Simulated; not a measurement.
# CH4, r2SCAN: a self-consistent calculation at fixed positions

Program: an electronic-structure code (development build), plane waves with its own PAW datasets. The system is an isolated atom, molecule or cluster in a periodic box.

## Input

Lengths are in Å, energies in eV and positions fractional. Keys for the starting density, mixing and convergence are left out.

```yaml
crystal:
  lattice:
    - [9.788977, 0.0, 0.0]
    - [0.0, 9.66603, 0.0]
    - [0.0, 0.0, 9.773685]
  atoms:
    - { symbol: C, position: [0.488621925, 0.466876174, 0.503728191] }
    - { symbol: H, position: [0.586517152, 0.440860412, 0.532029031] }
    - { symbol: H, position: [0.455972892, 0.418742124, 0.414129771] }
    - { symbol: H, position: [0.492602539, 0.581257876, 0.484657064] }
    - { symbol: H, position: [0.413482848, 0.446635244, 0.585870229] }
kpoints:
  mp_grid: { grid: [1, 1, 1], shift: [0.0, 0.0, 0.0] }
magnetization:
  spin_polarized: false
scf:
  occupations: { method: fermi_dirac }
  lower_state_search: "off"
hamiltonian:
  pseudopotentials: { kind: paw }
  xc: r2scan
basis:
  ecutwfc: 500
```

## Result

- Free energy: -316.5495 eV per cell, -63.3099 eV per atom (its zero depends on the PAW datasets)
- Energy extrapolated to zero smearing: -316.5495 eV per cell
- Valence electrons: 8
- k-points at the start of the run: 1
- Spin: not polarised

Electrons near each atom are the smooth valence density's integral over a sphere (radii in Å: C 1.06, H 0.66). The spheres may overlap, only waves up to 11 Å⁻¹ are summed, and the values aren't ionic charges.

| Atom | Electrons |
|---|---|
| C 1 | 4.68 |
| H 2 | 0.96 |
| H 3 | 0.94 |
| H 4 | 0.84 |
| H 5 | 0.85 |

Long-wave Fourier components of the smooth valence density, as its integral over the cell times exp(-iG·r), in electrons:

| h k l | d, Å | Re | Im |
|---|---|---|---|
| 1 0 0 | 9.789 | -7.34 | -0.58 |
| 0 0 1 | 9.774 | -7.36 | 0.19 |
| 0 1 0 | 9.666 | -7.20 | -1.44 |
| 1 0 1 | 6.916 | 6.79 | 0.36 |
| 1 0 -1 | 6.916 | 6.74 | 0.58 |
| 1 1 0 | 6.878 | 6.48 | 1.80 |
| 1 -1 0 | 6.878 | 6.74 | -0.77 |
| 0 1 1 | 6.873 | 6.68 | 1.07 |
| 0 1 -1 | 6.873 | 6.58 | 1.49 |
| 1 1 1 | 5.625 | -6.06 | -1.41 |
| 1 1 -1 | 5.625 | -5.94 | -1.70 |
| 1 -1 1 | 5.625 | -6.20 | 0.84 |
| 1 -1 -1 | 5.625 | -6.20 | 0.59 |
| 2 0 0 | 4.894 | 5.67 | 0.98 |

This state isn't known to be the ground state.
